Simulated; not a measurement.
# La3H7Co2, a composed functional: a self-consistent calculation at fixed positions

Program: an electronic-structure code (development build), plane waves with its own PAW datasets. The cell is disordered. It was generated, and needn't be a real material.

## Input

Lengths are in Å, energies in eV and positions fractional. Keys for the starting density, mixing and convergence are left out.

```yaml
crystal:
  lattice:
    - [5.430748, -0.16973, 0.595016]
    - [-0.707306, 6.060727, -0.300296]
    - [-0.312215, 0.240898, 5.480678]
  atoms:
    - { symbol: La, position: [0.576131, 0.480316, 0.413003] }
    - { symbol: La, position: [0.142321, 0.748274, 0.112681] }
    - { symbol: H, position: [0.235908, 0.11214, 0.91189] }
    - { symbol: H, position: [0.951068, 0.649838, 0.64789] }
    - { symbol: La, position: [0.945439, 0.079056, 0.589439] }
    - { symbol: H, position: [0.191713, 0.78286, 0.666465] }
    - { symbol: H, position: [0.766959, 0.404502, 0.795918] }
    - { symbol: H, position: [0.530256, 0.910984, 0.372757] }
    - { symbol: H, position: [0.440651, 0.058025, 0.680745] }
    - { symbol: H, position: [0.032694, 0.459435, 0.428229] }
    - { symbol: Co, position: [0.646263, 0.702493, 0.898994] }
    - { symbol: Co, position: [0.573078, 0.151994, 0.998857] }
kpoints:
  mp_grid: { grid: [4, 3, 4], shift: [0.0, 0.0, 0.0] }
magnetization:
  spin_polarized: false
scf:
  occupations: { method: fermi_dirac }
  lower_state_search: "off"
hamiltonian:
  pseudopotentials: { kind: paw }
  xc: { exchange: slater, correlation: lda }
basis:
  ecutwfc: 420
```

## Result

- Free energy: -28460.2193 eV per cell, -2371.6849 eV per atom (its zero depends on the PAW datasets)
- Energy extrapolated to zero smearing: -28460.0825 eV per cell
- Valence electrons: 74
- k-points at the start of the run: 26
- Spin: not polarised

Electrons near each atom are the smooth valence density's integral over a sphere (radii in Å: La 1.40, H 0.66, Co 1.39). The spheres may overlap, only waves up to 11 Å⁻¹ are summed, and the values aren't ionic charges.

| Atom | Electrons |
|---|---|
| La 1 | 8.23 |
| La 2 | 8.23 |
| H 3 | 0.59 |
| H 4 | 0.53 |
| La 5 | 8.21 |
| H 6 | 0.57 |
| H 7 | 0.56 |
| H 8 | 0.53 |
| H 9 | 0.52 |
| H 10 | 0.62 |
| Co 11 | 16.36 |
| Co 12 | 16.27 |

Long-wave Fourier components of the smooth valence density, as its integral over the cell times exp(-iG·r), in electrons:

| h k l | d, Å | Re | Im |
|---|---|---|---|
| 0 1 0 | 6.039 | 3.81 | 5.99 |
| 0 0 1 | 5.487 | 18.9 | 6.92 |
| 1 0 0 | 5.396 | -17.4 | 18.4 |
| 1 -1 0 | 4.365 | 2.59 | -6.76 |
| 0 1 1 | 4.079 | 2.96 | 9.26 |
| 0 1 -1 | 4.043 | 8.98 | 1.96 |
| 1 0 1 | 3.950 | -26.4 | 6.40 |
| 1 0 -1 | 3.752 | -8.55 | 9.51 |
| 1 1 0 | 3.751 | 2.35 | 1.99 |
| 1 -1 1 | 3.477 | -14.3 | 2.82 |
| 1 -1 -1 | 3.359 | -3.23 | -14.7 |
| 1 1 1 | 3.158 | -3.74 | 1.56 |
| 1 1 -1 | 3.039 | -18.5 | 12.9 |
| 0 2 0 | 3.019 | -11.8 | -21.3 |

This state isn't known to be the ground state.
